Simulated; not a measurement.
# Ho2Si4Co2, r2SCAN: a self-consistent calculation at fixed positions

Program: an electronic-structure code (development build), plane waves with its own PAW datasets. The cell matches entry 1541019 of the Crystallography Open Database, at 1.040 times its volume per atom.

## Input

Lengths are in Å, energies in eV and positions fractional. Keys for the starting density, mixing and convergence are left out.

```yaml
crystal:
  lattice:
    - [1.99214621, 8.13273929, 0.0]
    - [1.99214621, -8.13273929, 0.0]
    - [0.0, 0.0, -3.94578704]
  atoms:
    - { symbol: Ho, position: [0.108, 0.892, 0.75], spin: 4.0 }
    - { symbol: Ho, position: [0.892, 0.108, 0.25], spin: -4.0 }
    - { symbol: Si, position: [0.2534, 0.7466, 0.25] }
    - { symbol: Si, position: [0.7466, 0.2534, 0.75] }
    - { symbol: Si, position: [0.4581, 0.5419, 0.75] }
    - { symbol: Si, position: [0.5419, 0.4581, 0.25] }
    - { symbol: Co, position: [0.6801, 0.3199, 0.25], spin: 3.0 }
    - { symbol: Co, position: [0.3199, 0.6801, 0.75], spin: -3.0 }
kpoints:
  mp_grid: { grid: [5, 5, 5], shift: [0.0, 0.0, 0.0] }
magnetization:
  spin_polarized: true
scf:
  occupations: { method: gaussian, width: 0.0663 }
hamiltonian:
  pseudopotentials: { kind: paw }
  xc: r2scan
basis:
  ecutwfc: 500
```

## Result

- Free energy: -35489.1597 eV per cell, -4436.1450 eV per atom (its zero depends on the PAW datasets)
- Energy extrapolated to zero smearing: -35489.1536 eV per cell
- Valence electrons: 92
- k-points at the start of the run: 63 (the crystal's symmetry wasn't imposed)
- Spin: collinear
- Total spin moment of the cell: about 0.0 μB

Electrons near each atom are the smooth valence density's integral over a sphere (radii in Å: Ho 1.40, Si 1.40, Co 1.39). The spheres may overlap, only waves up to 11 Å⁻¹ are summed, and the values aren't ionic charges. The spin moments are the program's own, from other spheres that don't overlap.

| Atom | Electrons | Spin moment, μB |
|---|---|---|
| Ho 1 | 18.83 | 3.97 |
| Ho 2 | 18.83 | -3.97 |
| Si 3 | 3.84 | 0.00 |
| Si 4 | 3.84 | 0.00 |
| Si 5 | 3.62 | 0.00 |
| Si 6 | 3.62 | 0.00 |
| Co 7 | 17.39 | 0.07 |
| Co 8 | 17.39 | -0.07 |

Long-wave Fourier components of the smooth valence density, as its integral over the cell times exp(-iG·r), in electrons:

| h k l | d, Å | Re | Im |
|---|---|---|---|
| 1 -1 0 | 8.133 | -13.4 | 0.00 |
| 2 -2 0 | 4.066 | -28.5 | 0.00 |
| 0 1 0 | 3.870 | 8.53 | 0.00 |
| 1 0 0 | 3.870 | 8.53 | 0.00 |
| 1 -1 1 | 3.550 | 6.46 | 0.00 |
| 1 -1 -1 | 3.550 | -6.46 | 0.00 |
| 1 -2 0 | 3.211 | 11.2 | 0.00 |
| 2 -1 0 | 3.211 | 11.2 | 0.00 |
| 2 -2 1 | 2.832 | 33.0 | 0.00 |
| 2 -2 -1 | 2.832 | -33.0 | 0.00 |
| 0 1 1 | 2.763 | -36.5 | 0.00 |
| 0 1 -1 | 2.763 | 36.5 | 0.00 |
| 1 0 1 | 2.763 | 36.5 | 0.00 |
| 1 0 -1 | 2.763 | -36.5 | 0.00 |

This state isn't known to be the ground state. An open f shell has many self-consistent states, and a run often ends in a higher one.
